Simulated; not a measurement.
# Al11Mn4, r2SCAN: a self-consistent calculation at fixed positions

Program: an electronic-structure code (development build), plane waves with its own PAW datasets. The cell is a crystal's, with a point defect. It was generated, and needn't be a real material.

## Input

Lengths are in Å, energies in eV and positions fractional. Keys for the starting density, mixing and convergence are left out.

```yaml
crystal:
  lattice:
    - [5.047357, 0.061068, -0.022227]
    - [-2.185671, 8.627183, 0.027397]
    - [-0.933193, -0.190735, 4.860204]
  atoms:
    - { symbol: Al, position: [0.729253, 0.365393, 0.187601] }
    - { symbol: Al, position: [0.28052, 0.62986, 0.838755] }
    - { symbol: Al, position: [0.011653, 0.004831, 0.999354] }
    - { symbol: Al, position: [0.878515, 0.120791, 0.467658] }
    - { symbol: Al, position: [0.111782, 0.875276, 0.522452] }
    - { symbol: Al, position: [0.849854, 0.398613, 0.699021] }
    - { symbol: Mn, position: [0.139951, 0.605432, 0.304347] }
    - { symbol: Al, position: [0.158676, 0.315057, 0.036218] }
    - { symbol: Mn, position: [0.811792, 0.674043, 0.943316] }
    - { symbol: Al, position: [0.528908, 0.13151, 0.858361] }
    - { symbol: Al, position: [0.4746, 0.873544, 0.174929] }
    - { symbol: Mn, position: [0.385292, 0.132668, 0.323678] }
    - { symbol: Mn, position: [0.612112, 0.869135, 0.660047] }
    - { symbol: Al, position: [0.335405, 0.367671, 0.55933] }
    - { symbol: Al, position: [0.652171, 0.637873, 0.42546] }
kpoints:
  mp_grid: { grid: [4, 2, 4], shift: [0.0, 0.5, 0.5] }
magnetization:
  spin_polarized: false
scf:
  occupations: { method: fermi_dirac }
  lower_state_search: "off"
hamiltonian:
  pseudopotentials: { kind: paw }
  xc: r2scan
basis:
  ecutwfc: 500
```

## Result

- Free energy: -21559.3154 eV per cell, -1437.2877 eV per atom (its zero depends on the PAW datasets)
- Energy extrapolated to zero smearing: -21559.1642 eV per cell
- Valence electrons: 93
- k-points at the start of the run: 16
- Spin: not polarised

Electrons near each atom are the smooth valence density's integral over a sphere (radii in Å: Al 1.40, Mn 1.40). The spheres may overlap, only waves up to 11 Å⁻¹ are summed, and the values aren't ionic charges.

| Atom | Electrons |
|---|---|
| Al 1 | 2.46 |
| Al 2 | 2.37 |
| Al 3 | 2.43 |
| Al 4 | 2.31 |
| Al 5 | 2.25 |
| Al 6 | 2.54 |
| Mn 7 | 14.78 |
| Al 8 | 2.50 |
| Mn 9 | 14.65 |
| Al 10 | 2.32 |
| Al 11 | 2.36 |
| Mn 12 | 15.05 |
| Mn 13 | 14.97 |
| Al 14 | 2.42 |
| Al 15 | 2.45 |

Long-wave Fourier components of the smooth valence density, as the integral over the cell of the density times exp(-iG·r), in electrons:

| h k l | d, Å | Re | Im |
|---|---|---|---|
| 0 1 0 | 8.648 | 1.36 | 17.5 |
| 0 0 1 | 4.856 | -5.19 | -7.75 |
| 1 0 0 | 4.813 | -6.12 | 1.66 |
| 1 -1 0 | 4.703 | -5.22 | -5.95 |
| 0 2 0 | 4.324 | -6.13 | -20.0 |
| 0 1 -1 | 4.299 | 2.49 | -0.02 |
| 0 1 1 | 4.173 | -20.9 | 11.7 |
| 1 1 0 | 3.838 | -33.8 | 9.45 |
| 1 0 -1 | 3.812 | 34.7 | 16.0 |
| 1 -1 -1 | 3.714 | 24.4 | -21.7 |
| 1 -2 0 | 3.677 | 15.9 | 2.26 |
| 1 1 -1 | 3.299 | -11.6 | -1.62 |
| 0 2 -1 | 3.287 | 19.3 | -1.76 |
| 0 2 1 | 3.175 | -30.4 | -9.86 |

This state isn't known to be the ground state. Spin polarisation was switched off, and a magnetic state may lie much lower.
